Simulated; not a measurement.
# ScF3, a composed functional: a self-consistent calculation at fixed positions

Program: an electronic-structure code (development build), plane waves with its own PAW datasets. The cell matches entry 1010451 of the Crystallography Open Database, at 1.005 times its volume per atom.

## Input

Lengths are in Å, energies in eV and positions fractional. Keys for the starting density, mixing and convergence are left out.

```yaml
crystal:
  lattice:
    - [4.02846923, 0.0, 0.0]
    - [0.02987798, 4.02835905, 0.0]
    - [0.02987798, 0.02965763, 4.02824887]
  atoms:
    - { symbol: Sc, position: [0.0, 0.0, 0.0] }
    - { symbol: F, position: [0.5, 0.275, 0.725] }
    - { symbol: F, position: [0.725, 0.5, 0.275] }
    - { symbol: F, position: [0.275, 0.725, 0.5] }
kpoints:
  mp_grid: { grid: [5, 5, 5], shift: [0.0, 0.0, 0.0] }
magnetization:
  spin_polarized: false
scf:
  occupations: { method: fermi_dirac, width: 0.1058 }
  lower_state_search: "off"
hamiltonian:
  pseudopotentials: { kind: paw }
  xc:
    exchange: { pbe: { weight: 1.0, kappa: 0.573, mu: 0.2363 } }
    correlation: lda
basis:
  ecutwfc: 420
```

## Result

- Free energy: -4613.1284 eV per cell, -1153.2821 eV per atom (its zero depends on the PAW datasets)
- Energy extrapolated to zero smearing: -4613.1282 eV per cell
- Valence electrons: 32
- k-points at the start of the run: 19
- Spin: not polarised

Electrons near each atom are the smooth valence density's integral over a sphere (radii in Å: Sc 1.40, F 0.96). The spheres may overlap, only waves up to 11 Å⁻¹ are summed, and the values aren't ionic charges.

| Atom | Electrons |
|---|---|
| Sc 1 | 8.87 |
| F 2 | 6.60 |
| F 3 | 6.60 |
| F 4 | 6.60 |

Long-wave Fourier components of the smooth valence density, as its integral over the cell times exp(-iG·r), in electrons:

| h k l | d, Å | Re | Im |
|---|---|---|---|
| 0 1 0 | 4.028 | -0.75 | 0.00 |
| 0 0 1 | 4.028 | -0.75 | 0.00 |
| 1 0 0 | 4.028 | -0.75 | 0.00 |
| 0 1 1 | 2.859 | 12.9 | 0.00 |
| 1 0 1 | 2.859 | 12.9 | 0.00 |
| 1 1 0 | 2.859 | 12.9 | 0.00 |
| 0 1 -1 | 2.838 | 2.38 | -9.04 |
| 1 0 -1 | 2.838 | 2.38 | 9.04 |
| 1 -1 0 | 2.838 | 2.38 | -9.04 |
| 1 1 1 | 2.343 | -8.82 | 0.00 |
| 1 -1 1 | 2.320 | 9.16 | 0.00 |
| 1 -1 -1 | 2.320 | 9.16 | 0.00 |
| 1 1 -1 | 2.320 | 9.16 | 0.00 |
| 0 2 0 | 2.014 | 0.52 | 0.00 |

This state isn't known to be the ground state.
